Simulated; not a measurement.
# Dy2Cl2O4H4, PBE: a self-consistent calculation at fixed positions

Program: an electronic-structure code (development build), plane waves with its own PAW datasets. The cell is strained, with displaced atoms. It was generated, and needn't be a real material.

## Input

Lengths are in Å, energies in eV and positions fractional. Keys for the starting density, mixing and convergence are left out.

```yaml
crystal:
  lattice:
    - [6.162492, 0.065217, -0.027318]
    - [0.038387, 3.606626, -0.002037]
    - [-2.065025, -0.025075, 6.237372]
  atoms:
    - { symbol: Dy, position: [0.272413, 0.272504, 0.109057] }
    - { symbol: Dy, position: [0.719037, 0.735807, 0.895624] }
    - { symbol: Cl, position: [0.225025, 0.765989, 0.427018] }
    - { symbol: Cl, position: [0.764564, 0.254537, 0.567417] }
    - { symbol: O, position: [0.097901, 0.74356, 0.895491] }
    - { symbol: O, position: [0.901428, 0.252333, 0.082316] }
    - { symbol: H, position: [0.143091, 0.741094, 0.781212] }
    - { symbol: H, position: [0.88997, 0.22962, 0.23022] }
    - { symbol: O, position: [0.54228, 0.771124, 0.157679] }
    - { symbol: O, position: [0.425257, 0.264409, 0.833666] }
    - { symbol: H, position: [0.660959, 0.765204, 0.296494] }
    - { symbol: H, position: [0.316937, 0.224113, 0.695559] }
kpoints:
  mp_grid: { grid: [3, 5, 3], shift: [0.5, 0.0, 0.5] }
magnetization:
  spin_polarized: false
scf:
  occupations: { method: fermi_dirac }
  lower_state_search: "off"
hamiltonian:
  pseudopotentials: { kind: paw }
  xc: pbe
basis:
  ecutwfc: 420
```

## Result

- Free energy: -25707.6755 eV per cell, -2142.3063 eV per atom (its zero depends on the PAW datasets)
- Energy extrapolated to zero smearing: -25706.8904 eV per cell
- Valence electrons: 82
- k-points at the start of the run: 23
- Spin: not polarised

Electrons near each atom are the smooth valence density's integral over a sphere (radii in Å: Dy 1.40, Cl 1.28, O 0.95, H 0.66). The spheres may overlap, only waves up to 11 Å⁻¹ are summed, and the values aren't ionic charges.

| Atom | Electrons |
|---|---|
| Dy 1 | 17.93 |
| Dy 2 | 17.88 |
| Cl 3 | 6.25 |
| Cl 4 | 6.24 |
| O 5 | 5.98 |
| O 6 | 5.90 |
| H 7 | 1.31 |
| H 8 | 0.96 |
| O 9 | 5.87 |
| O 10 | 5.87 |
| H 11 | 1.05 |
| H 12 | 1.10 |

Long-wave Fourier components of the smooth valence density, as its integral over the cell times exp(-iG·r), in electrons:

| h k l | d, Å | Re | Im |
|---|---|---|---|
| 0 0 1 | 6.228 | 31.5 | 0.24 |
| 1 0 0 | 5.841 | -5.20 | -1.35 |
| 1 0 -1 | 5.158 | 12.6 | -0.26 |
| 1 0 1 | 3.711 | -15.9 | -0.05 |
| 0 1 0 | 3.606 | -2.81 | 0.07 |
| 1 0 -2 | 3.204 | 17.7 | 1.76 |
| 0 1 -1 | 3.122 | 7.37 | 1.08 |
| 0 1 1 | 3.119 | -12.7 | -0.51 |
| 0 0 2 | 3.114 | 8.25 | 0.33 |
| 1 1 0 | 3.096 | -15.9 | -0.20 |
| 2 0 -1 | 3.043 | -10.5 | 0.63 |
| 1 -1 0 | 3.042 | 15.9 | 1.50 |
| 1 1 -1 | 2.981 | -14.7 | -0.61 |
| 1 -1 -1 | 2.930 | 11.2 | 1.65 |

This state isn't known to be the ground state.
